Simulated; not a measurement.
# Cu8S16Y8, r2SCAN: a self-consistent calculation at fixed positions

Program: an electronic-structure code (development build), plane waves with its own PAW datasets. The cell is a slab in vacuum. It was generated, and needn't be a real material.

## Input

Lengths are in Å, energies in eV and positions fractional. Keys for the starting density, mixing and convergence are left out.

```yaml
crystal:
  lattice:
    - [6.112473, 0.0, 0.0]
    - [0.018745, -3.968624, 0.0]
    - [0.0, 0.0, 42.5036385]
  atoms:
    - { symbol: Cu, position: [0.394606, 0.239317, 0.38093679] }
    - { symbol: Cu, position: [0.395978, 0.26052, 0.68806828] }
    - { symbol: Cu, position: [0.891287, 0.772889, 0.25789492] }
    - { symbol: Cu, position: [0.89241, 0.77975, 0.56690179] }
    - { symbol: Cu, position: [0.096929, 0.262052, 0.22204925] }
    - { symbol: Cu, position: [0.10364, 0.270717, 0.5379862] }
    - { symbol: Cu, position: [0.606367, 0.774616, 0.41130134] }
    - { symbol: Cu, position: [0.604843, 0.764018, 0.722335] }
    - { symbol: S, position: [0.769383, 0.239864, 0.38246976] }
    - { symbol: S, position: [0.760909, 0.265688, 0.69289943] }
    - { symbol: S, position: [0.264827, 0.752078, 0.2530915] }
    - { symbol: S, position: [0.25503, 0.788315, 0.56384853] }
    - { symbol: S, position: [0.733322, 0.26361, 0.2287336] }
    - { symbol: S, position: [0.74341, 0.284997, 0.53973873] }
    - { symbol: S, position: [0.243508, 0.774686, 0.40720417] }
    - { symbol: S, position: [0.238629, 0.782024, 0.72204568] }
    - { symbol: "Y", position: [0.503119, 0.256248, 0.28256274] }
    - { symbol: "Y", position: [0.496682, 0.270853, 0.59602585] }
    - { symbol: "Y", position: [0.982893, 0.777191, 0.35494922] }
    - { symbol: "Y", position: [0.990318, 0.762046, 0.66369056] }
    - { symbol: "Y", position: [0.009361, 0.268397, 0.43649072] }
    - { symbol: "Y", position: [0.018358, 0.297323, 0.75003151] }
    - { symbol: "Y", position: [0.498174, 0.741329, 0.19998288] }
    - { symbol: "Y", position: [0.512551, 0.761588, 0.50988385] }
    - { symbol: S, position: [0.222305, 0.26504, 0.33094563] }
    - { symbol: S, position: [0.218368, 0.291932, 0.64423515] }
    - { symbol: S, position: [0.729085, 0.774085, 0.30468301] }
    - { symbol: S, position: [0.727741, 0.790776, 0.61711648] }
    - { symbol: S, position: [0.260456, 0.261408, 0.48655005] }
    - { symbol: S, position: [0.256775, 0.3007, 0.80001712] }
    - { symbol: S, position: [0.769558, 0.797345, 0.46122275] }
    - { symbol: S, position: [0.751876, 0.789924, 0.7736253] }
kpoints:
  mp_grid: { grid: [3, 5, 1], shift: [0.5, 0.0, 0.0] }
magnetization:
  spin_polarized: false
scf:
  occupations: { method: fermi_dirac }
  lower_state_search: "off"
hamiltonian:
  pseudopotentials: { kind: paw }
  xc: r2scan
efield:
  axis: 3
  dipole_correction: true
basis:
  ecutwfc: 500
```

## Result

- Free energy: -98462.1905 eV per cell, -3076.9435 eV per atom (its zero depends on the PAW datasets)
- Energy extrapolated to zero smearing: -98462.0625 eV per cell
- Valence electrons: 336
- k-points at the start of the run: 8
- Spin: not polarised

Electrons near each atom are the smooth valence density's integral over a sphere (radii in Å: Cu 1.40, S 1.32, Y 1.40). The spheres may overlap, only waves up to 11 Å⁻¹ are summed, and the values aren't ionic charges.

| Atom | Electrons |
|---|---|
| Cu 1 | 18.65 |
| Cu 2 | 18.70 |
| Cu 3 | 18.65 |
| Cu 4 | 18.70 |
| Cu 5 | 18.42 |
| Cu 6 | 18.73 |
| Cu 7 | 18.67 |
| Cu 8 | 18.56 |
| S 9 | 5.59 |
| S 10 | 5.53 |
| S 11 | 5.51 |
| S 12 | 5.56 |
| S 13 | 5.56 |
| S 14 | 5.58 |
| S 15 | 5.59 |
| S 16 | 5.51 |
| Y 17 | 8.93 |
| Y 18 | 8.86 |
| Y 19 | 8.93 |
| Y 20 | 8.96 |
| Y 21 | 8.88 |
| Y 22 | 8.88 |
| Y 23 | 8.75 |
| Y 24 | 8.85 |
| S 25 | 5.49 |
| S 26 | 5.65 |
| S 27 | 5.59 |
| S 28 | 5.57 |
| S 29 | 5.48 |
| S 30 | 4.95 |
| S 31 | 5.50 |
| S 32 | 5.20 |

Long-wave Fourier components of the smooth valence density, as its integral over the cell times exp(-iG·r), in electrons:

| h k l | d, Å | Re | Im |
|---|---|---|---|
| 0 0 1 | 42.504 | -160 | -15.3 |
| 0 0 2 | 21.252 | -61.0 | -12.9 |
| 0 0 3 | 14.168 | 26.2 | 9.82 |
| 0 0 4 | 10.626 | 45.4 | 24.5 |
| 0 0 5 | 8.501 | 19.9 | 11.1 |
| 0 0 6 | 7.084 | -61.8 | -83.5 |
| 1 0 0 | 6.112 | 1.11 | 1.79 |
| 0 0 7 | 6.072 | 20.8 | 72.5 |
| 1 0 1 | 6.050 | 2.07 | -13.4 |
| 1 0 -1 | 6.050 | 0.62 | 8.27 |
| 1 0 2 | 5.874 | 3.24 | -15.3 |
| 1 0 -2 | 5.874 | 7.07 | 11.8 |
| 1 0 3 | 5.612 | -27.3 | 48.9 |
| 1 0 -3 | 5.612 | -25.1 | -42.7 |

This state isn't known to be the ground state.
